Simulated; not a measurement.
# Cs4Si2C4, a composed functional: a self-consistent calculation at fixed positions

Program: an electronic-structure code (development build), plane waves with its own PAW datasets. The cell is a known structure type with other elements put in, then strained and with its atoms displaced. It was generated, and needn't be a real material.

## Input

Lengths are in Å, energies in eV and positions fractional. Keys for the starting density, mixing and convergence are left out.

```yaml
crystal:
  lattice:
    - [0.005086, -0.007436, 5.96253]
    - [6.787534, -3.586121, 2.991541]
    - [6.782626, 3.586459, -2.979944]
  atoms:
    - { symbol: Cs, position: [0.360795, 0.00308, 0.700639] }
    - { symbol: Cs, position: [0.649213, 0.981843, 0.30868] }
    - { symbol: Cs, position: [0.173205, 0.670341, 0.015584] }
    - { symbol: Cs, position: [0.836416, 0.336093, 0.95923] }
    - { symbol: Si, position: [0.249277, 0.516163, 0.498913] }
    - { symbol: Si, position: [0.766271, 0.484199, 0.520775] }
    - { symbol: C, position: [0.37079, 0.730212, 0.424738] }
    - { symbol: C, position: [0.653966, 0.268, 0.560571] }
    - { symbol: C, position: [0.158331, 0.444354, 0.733432] }
    - { symbol: C, position: [0.863345, 0.567401, 0.264494] }
kpoints:
  mp_grid: { grid: [4, 3, 3], shift: [0.5, 0.0, 0.5] }
magnetization:
  spin_polarized: false
scf:
  occupations: { method: methfessel_paxton, width: 0.1025 }
  lower_state_search: "off"
hamiltonian:
  pseudopotentials: { kind: paw }
  xc: { exchange: { pbe: 0.71, rpw86: 0.29 }, correlation: pbe }
basis:
  ecutwfc: 420
```

## Result

- Free energy: -25022.3072 eV per cell, -2502.2307 eV per atom (its zero depends on the PAW datasets)
- Energy extrapolated to zero smearing: -25022.3069 eV per cell
- Valence electrons: 60
- k-points at the start of the run: 18
- Spin: not polarised

Electrons near each atom are the smooth valence density's integral over a sphere (radii in Å: Cs 1.40, Si 1.40, C 1.06). The spheres may overlap, only waves up to 11 Å⁻¹ are summed, and the values aren't ionic charges.

| Atom | Electrons |
|---|---|
| Cs 1 | 6.69 |
| Cs 2 | 6.69 |
| Cs 3 | 6.69 |
| Cs 4 | 6.71 |
| Si 5 | 3.40 |
| Si 6 | 3.45 |
| C 7 | 3.42 |
| C 8 | 3.36 |
| C 9 | 3.37 |
| C 10 | 3.30 |

Long-wave Fourier components of the smooth valence density, as its integral over the cell times exp(-iG·r), in electrons:

| h k l | d, Å | Re | Im |
|---|---|---|---|
| 0 1 1 | 6.785 | 5.07 | -0.65 |
| 0 0 1 | 6.336 | -4.61 | 1.21 |
| 0 1 0 | 6.336 | -6.90 | 1.02 |
| 1 1 0 | 5.462 | -1.75 | -0.23 |
| 1 0 -1 | 5.455 | 1.55 | -1.21 |
| 1 1 -1 | 4.589 | -1.57 | -0.71 |
| 1 0 0 | 4.578 | -1.32 | 0.08 |
| 0 1 2 | 3.825 | -11.9 | -0.28 |
| 0 2 1 | 3.825 | -10.7 | 0.47 |
| 1 2 0 | 3.803 | -6.99 | -0.71 |
| 1 0 -2 | 3.799 | 6.21 | 0.21 |
| 1 1 1 | 3.797 | 5.27 | 0.41 |
| 1 -1 -1 | 3.792 | -5.45 | 0.54 |
| 1 2 1 | 3.607 | -0.23 | 0.10 |

This state isn't known to be the ground state.
